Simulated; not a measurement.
# OV, a composed functional: a self-consistent calculation at fixed positions

Program: an electronic-structure code (development build), plane waves with its own PAW datasets. The cell is a known structure type with other elements put in, at an estimated volume. It was generated, and needn't be a real material.

## Input

Lengths are in Å, energies in eV and positions fractional. Keys for the starting density, mixing and convergence are left out.

```yaml
crystal:
  lattice:
    - [0.0, 2.159507, 2.159507]
    - [2.159507, 0.0, 2.159507]
    - [2.159507, 2.159507, 0.0]
  atoms:
    - { symbol: O, position: [0.0, 0.0, 0.0] }
    - { symbol: V, position: [0.5, 0.5, 0.5] }
kpoints:
  mp_grid: { grid: [7, 7, 7], shift: [0.0, 0.0, 0.0] }
magnetization:
  spin_polarized: false
scf:
  occupations: { method: fermi_dirac }
  lower_state_search: "off"
hamiltonian:
  pseudopotentials: { kind: paw }
  xc: { exchange: r2scan, correlation: pbe }
basis:
  ecutwfc: 500
```

## Result

- Free energy: -3485.9576 eV per cell, -1742.9788 eV per atom (its zero depends on the PAW datasets)
- Energy extrapolated to zero smearing: -3485.9076 eV per cell
- Valence electrons: 19
- k-points at the start of the run: 20
- Spin: not polarised

Electrons near each atom are the smooth valence density's integral over a sphere (radii in Å: O 0.95, V 1.40). The spheres may overlap, only waves up to 11 Å⁻¹ are summed, and the values aren't ionic charges.

| Atom | Electrons |
|---|---|
| O 1 | 5.78 |
| V 2 | 12.32 |

Long-wave Fourier components of the smooth valence density, as its integral over the cell times exp(-iG·r), in electrons:

| h k l | d, Å | Re | Im |
|---|---|---|---|
| 0 0 1 | 2.494 | -3.34 | 0.00 |
| 0 1 0 | 2.494 | -3.34 | 0.00 |
| 1 0 0 | 2.494 | -3.34 | 0.00 |
| 1 1 1 | 2.494 | -3.34 | 0.00 |
| 0 1 1 | 2.159 | 9.60 | 0.00 |
| 1 0 1 | 2.159 | 9.60 | 0.00 |
| 1 1 0 | 2.159 | 9.60 | 0.00 |
| 0 1 -1 | 1.527 | 5.78 | 0.00 |
| 1 0 -1 | 1.527 | 5.78 | 0.00 |
| 1 1 2 | 1.527 | 5.78 | 0.00 |
| 1 2 1 | 1.527 | 5.78 | 0.00 |
| 1 -1 0 | 1.527 | 5.78 | 0.00 |
| 2 1 1 | 1.527 | 5.78 | 0.00 |
| 0 1 2 | 1.302 | -1.54 | 0.00 |

This state isn't known to be the ground state.
